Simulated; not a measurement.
# Ga2La, PBE: a self-consistent calculation at fixed positions

Program: an electronic-structure code (development build), plane waves with its own PAW datasets. The cell is strained, with displaced atoms. It was generated, and needn't be a real material.

## Input

Lengths are in Å, energies in eV and positions fractional. Keys for the starting density, mixing and convergence are left out.

```yaml
crystal:
  lattice:
    - [4.316533, -0.010847, 0.017046]
    - [-2.16766, 3.773811, 0.00163]
    - [0.017449, 0.012001, 4.41428]
  atoms:
    - { symbol: Ga, position: [0.348595, 0.650784, 0.521742] }
    - { symbol: Ga, position: [0.703942, 0.32887, 0.459667] }
    - { symbol: La, position: [0.004572, 0.124473, 0.919569] }
kpoints:
  mp_grid: { grid: [5, 5, 4], shift: [0.0, 0.5, 0.0] }
magnetization:
  spin_polarized: false
scf:
  occupations: { method: fermi_dirac }
  lower_state_search: "off"
hamiltonian:
  pseudopotentials: { kind: paw }
  xc: pbe
basis:
  ecutwfc: 420
```

## Result

- Free energy: -13817.0264 eV per cell, -4605.6755 eV per atom (its zero depends on the PAW datasets)
- Energy extrapolated to zero smearing: -13816.9958 eV per cell
- Valence electrons: 37
- k-points at the start of the run: 51
- Spin: not polarised

Electrons near each atom are the smooth valence density's integral over a sphere (radii in Å: Ga 1.40, La 1.40). The spheres may overlap, only waves up to 11 Å⁻¹ are summed, and the values aren't ionic charges.

| Atom | Electrons |
|---|---|
| Ga 1 | 12.31 |
| Ga 2 | 12.27 |
| La 3 | 8.30 |

Long-wave Fourier components of the smooth valence density, as its integral over the cell times exp(-iG·r), in electrons:

| h k l | d, Å | Re | Im |
|---|---|---|---|
| 0 0 1 | 4.414 | -15.3 | 2.02 |
| 0 1 0 | 3.768 | -6.90 | -4.64 |
| 1 -1 0 | 3.754 | -6.47 | 6.25 |
| 1 0 0 | 3.737 | -3.33 | 1.32 |
| 0 1 1 | 2.874 | 9.81 | -0.23 |
| 1 0 1 | 2.866 | 13.9 | 0.53 |
| 1 -1 1 | 2.865 | 7.26 | 2.34 |
| 0 1 -1 | 2.858 | 13.1 | -3.32 |
| 1 -1 -1 | 2.854 | 15.2 | -2.56 |
| 1 0 -1 | 2.839 | 7.43 | -2.82 |
| 0 0 2 | 2.207 | 14.6 | 3.21 |
| 1 -2 0 | 2.176 | 14.1 | -2.36 |
| 1 1 0 | 2.167 | 15.8 | -2.83 |
| 2 -1 0 | 2.158 | 14.8 | -4.34 |

This state isn't known to be the ground state.
